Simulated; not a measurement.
# NbCrF6, PBE with spin-orbit coupling: a self-consistent calculation at fixed positions

Program: an electronic-structure code (development build), plane waves with its own PAW datasets. The cell is strained, with displaced atoms. It was generated, and needn't be a real material.

## Input

Lengths are in Å, energies in eV and positions fractional. Keys for the starting density, mixing and convergence are left out.

```yaml
crystal:
  lattice:
    - [0.00761, 5.667559, 0.068282]
    - [5.576625, 0.00761, 0.025098]
    - [2.77297, 2.785493, -4.293696]
  atoms:
    - { symbol: Nb, position: [0.993221, 0.98839, 0.004082], spin: 1, spin_axis: [0.00134, 0.99993, 0.01205] }
    - { symbol: Cr, position: [0.483799, 0.503459, 0.015348], spin: 3, spin_axis: [0.00134, 0.99993, 0.01205] }
    - { symbol: F, position: [0.241323, 0.237064, 0.00713] }
    - { symbol: F, position: [0.230312, 0.754464, 0.018161] }
    - { symbol: F, position: [0.776162, 0.774159, 0.980482] }
    - { symbol: F, position: [0.752957, 0.233952, 9.4e-05] }
    - { symbol: F, position: [0.214073, 0.216149, 0.57336] }
    - { symbol: F, position: [0.794869, 0.773462, 0.435323] }
kpoints:
  mp_grid: { grid: [4, 4, 4], shift: [0.0, 0.5, 0.5] }
magnetization:
  noncollinear: true
  spin_orbit: true
scf:
  occupations: { method: cold, width: 0.0104 }
hamiltonian:
  pseudopotentials: { kind: paw_fr }
  xc: pbe
basis:
  ecutwfc: 420
```

## Result

- Free energy: -12785.3606 eV per cell, -1598.1701 eV per atom (its zero depends on the PAW datasets)
- Energy extrapolated to zero smearing: -12785.3605 eV per cell
- Valence electrons: 69
- k-points at the start of the run: 64
- Spin: spinor wavefunctions
- Total spin moment of the cell: about (-0.5, 0.6, 3.8) μB

Electrons near each atom are the smooth valence density's integral over a sphere (radii in Å: Nb 1.40, Cr 1.40, F 0.96). The spheres may overlap, only waves up to 11 Å⁻¹ are summed, and the values aren't ionic charges. The spin moments are the program's own, under a smooth weight round each atom that overlaps its neighbours', so an atom can show some of a neighbour's spin and they needn't add up to the total.

| Atom | Electrons | Spin moment (x, y, z), μB |
|---|---|---|
| Nb 1 | 12.70 | 0.00, -0.01, -0.26 |
| Cr 2 | 13.09 | -0.41, 0.51, 3.49 |
| F 3 | 6.76 | -0.02, 0.02, 0.10 |
| F 4 | 6.81 | -0.02, 0.02, 0.11 |
| F 5 | 6.82 | -0.01, 0.01, 0.05 |
| F 6 | 6.76 | -0.01, 0.01, 0.05 |
| F 7 | 6.76 | -0.01, 0.01, 0.06 |
| F 8 | 6.76 | -0.01, 0.01, 0.05 |

Long-wave Fourier components of the smooth valence density, as its integral over the cell times exp(-iG·r), in electrons:

| h k l | d, Å | Re | Im |
|---|---|---|---|
| 1 0 0 | 4.798 | 3.46 | -0.92 |
| 0 1 0 | 4.710 | 2.42 | 0.90 |
| 1 0 1 | 4.693 | 0.63 | -0.08 |
| 0 1 1 | 4.673 | 3.08 | 1.68 |
| 0 0 1 | 4.339 | 33.6 | -1.21 |
| 1 1 1 | 3.980 | 31.5 | 1.31 |
| 1 -1 0 | 3.970 | 31.4 | -0.10 |
| 1 1 0 | 2.967 | 6.22 | 3.40 |
| 1 -1 -1 | 2.944 | 6.28 | 0.91 |
| 1 -1 1 | 2.914 | 5.61 | 1.43 |
| 1 1 2 | 2.900 | 5.76 | -0.27 |
| 2 0 1 | 2.833 | 4.78 | 0.73 |
| 0 2 1 | 2.788 | 4.77 | 0.04 |
| 1 0 -1 | 2.602 | -5.89 | -1.33 |

This state isn't known to be the ground state.
